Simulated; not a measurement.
# O4Cs4Cu4, PBE +U: a self-consistent calculation at fixed positions

Program: an electronic-structure code (development build), plane waves with its own PAW datasets. The cell matches entry 1536681 of the Crystallography Open Database, at 0.974 times its volume per atom.

## Input

Lengths are in Å, energies in eV and positions fractional. Keys for the starting density, mixing and convergence are left out.

```yaml
crystal:
  lattice:
    - [-5.04149543, 0.0, 0.0]
    - [0.0, -5.07420667, 2.92369068]
    - [0.0, 10.14841334, 5.84738135]
  atoms:
    - { symbol: O, position: [0.75, 0.1337, 0.43395] }
    - { symbol: O, position: [0.75, 0.1337, 0.93395] }
    - { symbol: O, position: [0.25, 0.8679, 0.06685] }
    - { symbol: O, position: [0.25, 0.8679, 0.56685] }
    - { symbol: Cs, position: [0.75, 0.6725, 0.16375] }
    - { symbol: Cs, position: [0.75, 0.6725, 0.66375] }
    - { symbol: Cs, position: [0.25, 0.3275, 0.33625] }
    - { symbol: Cs, position: [0.25, 0.3275, 0.83625] }
    - { symbol: Cu, position: [0.0, 0.0062, 0.0031] }
    - { symbol: Cu, position: [0.0, 0.0062, 0.5031] }
    - { symbol: Cu, position: [0.5, 0.0062, 0.0031] }
    - { symbol: Cu, position: [0.5, 0.0062, 0.5031] }
kpoints:
  mp_grid: { grid: [4, 4, 2], shift: [0.5, 0.5, 0.5] }
magnetization:
  spin_polarized: true
scf:
  occupations: { method: fermi_dirac }
hamiltonian:
  pseudopotentials: { kind: paw }
  xc: pbe
  hubbard:
    projectors: all-electron-ortho-atomic
    sites: [{ species: Cu, l: d, u_eff: 2.55 }]
basis:
  ecutwfc: 420
```

## Result

- Free energy: -51453.4688 eV per cell, -4287.7891 eV per atom (its zero depends on the PAW datasets)
- Energy extrapolated to zero smearing: -51453.4687 eV per cell
- Valence electrons: 136
- k-points at the start of the run: 8
- Spin: collinear, with every site's spin moment under 0.01 μB

Electrons near each atom are the smooth valence density's integral over a sphere (radii in Å: O 0.95, Cs 1.40, Cu 1.40). The spheres may overlap, only waves up to 11 Å⁻¹ are summed, and the values aren't ionic charges.

| Atom | Electrons |
|---|---|
| O 1 | 5.64 |
| O 2 | 5.64 |
| O 3 | 5.64 |
| O 4 | 5.64 |
| Cs 5 | 6.70 |
| Cs 6 | 6.70 |
| Cs 7 | 6.70 |
| Cs 8 | 6.70 |
| Cu 9 | 19.11 |
| Cu 10 | 19.11 |
| Cu 11 | 19.11 |
| Cu 12 | 19.11 |

Long-wave Fourier components of the smooth valence density, as the integral over the cell of the density times exp(-iG·r), in electrons:

| h k l | d, Å | Re | Im |
|---|---|---|---|
| 0 1 -2 | 5.074 | 52.8 | 0.00 |
| 0 1 0 | 5.066 | 72.5 | -2.75 |
| 0 0 2 | 5.066 | 72.5 | -2.75 |
| 1 1 -2 | 3.576 | 33.5 | 0.00 |
| 1 -1 2 | 3.576 | -33.5 | 0.00 |
| 1 1 0 | 3.574 | 0.43 | -0.07 |
| 1 -1 0 | 3.574 | -0.43 | -0.07 |
| 1 0 2 | 3.574 | -0.43 | 0.07 |
| 1 0 -2 | 3.574 | 0.43 | 0.07 |
| 0 2 -2 | 2.928 | 54.4 | -2.18 |
| 0 1 -4 | 2.928 | 54.4 | 2.18 |
| 0 1 2 | 2.924 | 86.1 | -4.66 |
| 0 2 -4 | 2.537 | 35.1 | 0.00 |
| 0 2 0 | 2.533 | 47.1 | -4.13 |

This state isn't known to be the ground state.
